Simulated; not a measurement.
# Pb2Ce2, a composed functional: a self-consistent calculation at fixed positions

Program: an electronic-structure code (development build), plane waves with its own PAW datasets. The cell is a known structure type with other elements put in, at an estimated volume. It was generated, and needn't be a real material.

## Input

Lengths are in Å, energies in eV and positions fractional. Keys for the starting density, mixing and convergence are left out.

```yaml
crystal:
  lattice:
    - [0.0, 4.721045, 0.0]
    - [4.721045, 0.0, 0.0]
    - [2.360522, 2.360522, -5.422139]
  atoms:
    - { symbol: Pb, position: [0.5, 0.5, 0.0] }
    - { symbol: Pb, position: [0.25, 0.75, 0.5] }
    - { symbol: Ce, position: [0.0, 0.0, 0.0] }
    - { symbol: Ce, position: [0.75, 0.25, 0.5] }
kpoints:
  mp_grid: { grid: [3, 3, 2], shift: [0, 0, 0] }
magnetization:
  spin_polarized: false
scf:
  occupations: { method: methfessel_paxton, width: 0.028 }
hamiltonian:
  pseudopotentials: { kind: paw }
  xc:
    exchange: pbe
    correlation: pbe
    exx: { coeff: 0.115, omega: 0.166 }
basis:
  ecutwfc: 420
```

## Result

The hybrid ran on the mesh above. Its free energy and density were then corrected to a 4×4×4 mesh, by adding the change that a PBE run showed between the two meshes.

- Free energy: -36971.1052 eV per cell, -9242.7763 eV per atom (its zero depends on the PAW datasets)
- Valence electrons: 52
- k-points at the start of the run: 8
- Spin: not polarised

Electrons near each atom are the smooth valence density's integral over a sphere (radii in Å: Pb 1.40, Ce 1.40). The spheres may overlap, only waves up to 11 Å⁻¹ are summed, and the values aren't ionic charges.

| Atom | Electrons |
|---|---|
| Pb 1 | 12.12 |
| Pb 2 | 12.12 |
| Ce 3 | 9.29 |
| Ce 4 | 9.29 |

Long-wave Fourier components of the smooth valence density, as its integral over the cell times exp(-iG·r), in electrons:

| h k l | d, Å | Re | Im |
|---|---|---|---|
| 0 1 1 | 4.329 | -2.90 | -2.90 |
| 1 0 1 | 4.329 | -2.90 | 2.90 |
| 0 1 0 | 4.329 | -2.90 | 2.90 |
| 1 0 0 | 4.329 | -2.90 | -2.90 |
| 0 1 2 | 2.870 | -3.04 | 3.04 |
| 1 0 2 | 2.870 | -3.04 | -3.04 |
| 0 1 -1 | 2.870 | -3.03 | -3.03 |
| 1 0 -1 | 2.870 | -3.03 | 3.03 |
| 1 1 0 | 2.843 | 22.2 | 0.00 |
| 1 1 2 | 2.843 | 22.2 | 0.00 |
| 1 -1 1 | 2.843 | 22.2 | 0.00 |
| 1 -1 -1 | 2.843 | 22.2 | 0.00 |
| 0 0 2 | 2.711 | 20.9 | 0.00 |
| 0 2 1 | 2.361 | 16.3 | 0.00 |

A later search on this cell and these settings reached a state 10 meV per atom lower, so the state above isn't the ground state.
